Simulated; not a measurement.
# Cu3NbS4, PBE: a self-consistent calculation at fixed positions

Program: an electronic-structure code (development build), plane waves with its own PAW datasets. The cell matches entry 2206580 of the Crystallography Open Database, at 0.970 times its volume per atom.

## Input

Lengths are in Å, energies in eV and positions fractional. Keys for the starting density, mixing and convergence are left out.

```yaml
crystal:
  lattice:
    - [5.44493, 0.0, 0.0]
    - [0.0, 5.44493, 0.0]
    - [0.0, 0.0, 5.44493]
  atoms:
    - { symbol: Cu, position: [0.5, 0.0, 0.0] }
    - { symbol: Cu, position: [0.0, 0.5, 0.0] }
    - { symbol: Cu, position: [0.0, 0.0, 0.5] }
    - { symbol: Nb, position: [0.0, 0.0, 0.0] }
    - { symbol: S, position: [0.2426, 0.2426, 0.2426] }
    - { symbol: S, position: [0.2426, 0.7574, 0.7574] }
    - { symbol: S, position: [0.7574, 0.7574, 0.2426] }
    - { symbol: S, position: [0.7574, 0.2426, 0.7574] }
kpoints:
  mp_grid: { grid: [4, 4, 4], shift: [0.5, 0.5, 0.5] }
magnetization:
  spin_polarized: false
scf:
  occupations: { method: fermi_dirac }
  lower_state_search: "off"
hamiltonian:
  pseudopotentials: { kind: paw }
  xc: pbe
basis:
  ecutwfc: 420
```

## Result

- Free energy: -28040.9133 eV per cell, -3505.1142 eV per atom (its zero depends on the PAW datasets)
- Energy extrapolated to zero smearing: -28040.9133 eV per cell
- Valence electrons: 94
- k-points at the start of the run: 4
- Spin: not polarised

Electrons near each atom are the smooth valence density's integral over a sphere (radii in Å: Cu 1.40, Nb 1.40, S 1.32). The spheres may overlap, only waves up to 11 Å⁻¹ are summed, and the values aren't ionic charges.

| Atom | Electrons |
|---|---|
| Cu 1 | 18.81 |
| Cu 2 | 18.81 |
| Cu 3 | 18.81 |
| Nb 4 | 11.97 |
| S 5 | 5.50 |
| S 6 | 5.50 |
| S 7 | 5.50 |
| S 8 | 5.50 |

Long-wave Fourier components of the smooth valence density, as its integral over the cell times exp(-iG·r), in electrons:

| h k l | d, Å | Re | Im |
|---|---|---|---|
| 0 0 1 | 5.445 | 28.5 | 0.00 |
| 0 1 0 | 5.445 | 28.5 | 0.00 |
| 1 0 0 | 5.445 | 28.5 | 0.00 |
| 0 1 1 | 3.850 | -7.40 | 0.00 |
| 0 1 -1 | 3.850 | -7.40 | 0.00 |
| 1 0 1 | 3.850 | -7.40 | 0.00 |
| 1 0 -1 | 3.850 | -7.40 | 0.00 |
| 1 1 0 | 3.850 | -7.40 | 0.00 |
| 1 -1 0 | 3.850 | -7.40 | 0.00 |
| 1 1 1 | 3.144 | -37.4 | 11.2 |
| 1 1 -1 | 3.144 | -37.4 | -11.2 |
| 1 -1 1 | 3.144 | -37.4 | -11.2 |
| 1 -1 -1 | 3.144 | -37.4 | 11.2 |
| 0 0 2 | 2.723 | 39.1 | 0.00 |

This state isn't known to be the ground state.
